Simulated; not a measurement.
# Ta2O5, r2SCAN with spin-orbit coupling: a self-consistent calculation at fixed positions

Program: an electronic-structure code (development build), plane waves with its own PAW datasets. The cell is strained, with displaced atoms. It was generated, and needn't be a real material.

## Input

Lengths are in Å, energies in eV and positions fractional. Keys for the starting density, mixing and convergence are left out.

```yaml
crystal:
  lattice:
    - [2.72973212, 2.38519809, 0.01695753]
    - [2.74795947, -2.40546613, -0.01044609]
    - [1.9096337, -0.03951891, -5.81093298]
  atoms:
    - { symbol: Ta, position: [0.23070284, 0.21610008, 0.72723111] }
    - { symbol: Ta, position: [0.78130976, 0.78231073, 0.26879402] }
    - { symbol: O, position: [0.35443977, 0.02536341, 0.0628638] }
    - { symbol: O, position: [0.97818939, 0.63904864, 0.93601019] }
    - { symbol: O, position: [0.77172092, 0.40304262, 0.67434034] }
    - { symbol: O, position: [0.60521046, 0.22866186, 0.31784307] }
    - { symbol: O, position: [0.20323198, 0.80186143, 0.50136511] }
kpoints:
  mp_grid: { grid: [5, 5, 3], shift: [0.0, 0.5, 0.0] }
magnetization:
  noncollinear: true
  spin_orbit: true
scf:
  occupations: { method: gaussian, width: 0.2126 }
hamiltonian:
  pseudopotentials: { kind: paw_fr }
  xc: r2scan
basis:
  ecutwfc: 500
```

## Result

- Free energy: -22686.0535 eV per cell, -3240.8648 eV per atom (its zero depends on the PAW datasets)
- Energy extrapolated to zero smearing: -22686.0533 eV per cell
- Valence electrons: 56
- k-points at the start of the run: 38
- Spin: spinor wavefunctions, with every site's spin moment under 0.01 μB

Electrons near each atom are the smooth valence density's integral over a sphere (radii in Å: Ta 1.40, O 0.95). The spheres may overlap, only waves up to 11 Å⁻¹ are summed, and the values aren't ionic charges.

| Atom | Electrons |
|---|---|
| Ta 1 | 11.42 |
| Ta 2 | 11.53 |
| O 3 | 5.70 |
| O 4 | 5.67 |
| O 5 | 5.91 |
| O 6 | 5.94 |
| O 7 | 5.74 |

Long-wave Fourier components of the smooth valence density, as its integral over the cell times exp(-iG·r), in electrons:

| h k l | d, Å | Re | Im |
|---|---|---|---|
| 0 0 1 | 5.813 | -2.68 | -0.07 |
| 0 1 0 | 3.531 | 2.98 | 0.01 |
| 1 0 0 | 3.519 | 2.44 | -0.14 |
| 0 1 1 | 3.363 | 11.3 | -5.55 |
| 1 0 1 | 3.322 | 11.8 | 4.98 |
| 0 0 2 | 2.906 | -6.69 | -0.60 |
| 1 0 -1 | 2.772 | -7.44 | -7.35 |
| 0 1 -1 | 2.761 | -7.00 | 7.75 |
| 1 1 1 | 2.711 | -1.92 | -0.04 |
| 1 1 0 | 2.603 | -7.90 | 0.04 |
| 0 1 2 | 2.533 | -2.48 | 7.88 |
| 1 0 2 | 2.503 | -1.73 | -7.93 |
| 1 -1 0 | 2.395 | -2.60 | -14.5 |
| 1 1 2 | 2.333 | -3.49 | -0.53 |

This state isn't known to be the ground state.
